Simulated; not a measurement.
# Te2, PBE with spin-orbit coupling: a self-consistent calculation at fixed positions

Program: an electronic-structure code (development build), plane waves with its own PAW datasets. The cell is a crystal's, with a point defect. It was generated, and needn't be a real material.

## Input

Lengths are in Å, energies in eV and positions fractional. Keys for the starting density, mixing and convergence are left out.

```yaml
crystal:
  lattice:
    - [3.525089, 2.097541, -0.107025]
    - [3.505965, -2.066345, -0.17515]
    - [0.195501, -0.078374, -5.121676]
  atoms:
    - { symbol: Te, position: [0.666336, 0.659635, 0.722984] }
    - { symbol: Te, position: [0.362531, 0.333078, 0.316751] }
kpoints:
  mp_grid: { grid: [5, 5, 4], shift: [0.5, 0.0, 0.0] }
magnetization:
  noncollinear: true
  spin_orbit: true
scf:
  occupations: { method: fermi_dirac }
hamiltonian:
  pseudopotentials: { kind: paw_fr }
  xc: pbe
basis:
  ecutwfc: 420
```

## Result

- Free energy: -13964.6810 eV per cell, -6982.3405 eV per atom (its zero depends on the PAW datasets)
- Energy extrapolated to zero smearing: -13964.6477 eV per cell
- Valence electrons: 32
- k-points at the start of the run: 51
- Spin: spinor wavefunctions, with every site's spin moment under 0.01 μB

Electrons near each atom are the smooth valence density's integral over a sphere (radii in Å: Te 1.40). The spheres may overlap, only waves up to 11 Å⁻¹ are summed, and the values aren't ionic charges.

| Atom | Electrons |
|---|---|
| Te 1 | 13.87 |
| Te 2 | 13.87 |

Long-wave Fourier components of the smooth valence density, as its integral over the cell times exp(-iG·r), in electrons:

| h k l | d, Å | Re | Im |
|---|---|---|---|
| 0 0 1 | 5.108 | -7.43 | 0.93 |
| 1 0 0 | 3.597 | -12.3 | 1.12 |
| 0 1 0 | 3.563 | -11.0 | -0.25 |
| 1 1 0 | 3.507 | -8.36 | 0.57 |
| 0 1 1 | 3.019 | -12.4 | 1.27 |
| 1 1 1 | 3.003 | 18.2 | -3.55 |
| 1 0 1 | 2.958 | -11.0 | 2.41 |
| 1 0 -1 | 2.924 | 17.2 | 0.59 |
| 0 1 -1 | 2.834 | 17.0 | 2.53 |
| 1 1 -1 | 2.791 | -13.2 | -0.76 |
| 0 0 2 | 2.554 | -12.9 | 3.28 |
| 1 1 2 | 2.146 | -2.22 | 0.73 |
| 0 1 2 | 2.145 | 11.6 | -2.68 |
| 1 0 2 | 2.095 | 11.2 | -3.98 |

This state isn't known to be the ground state.
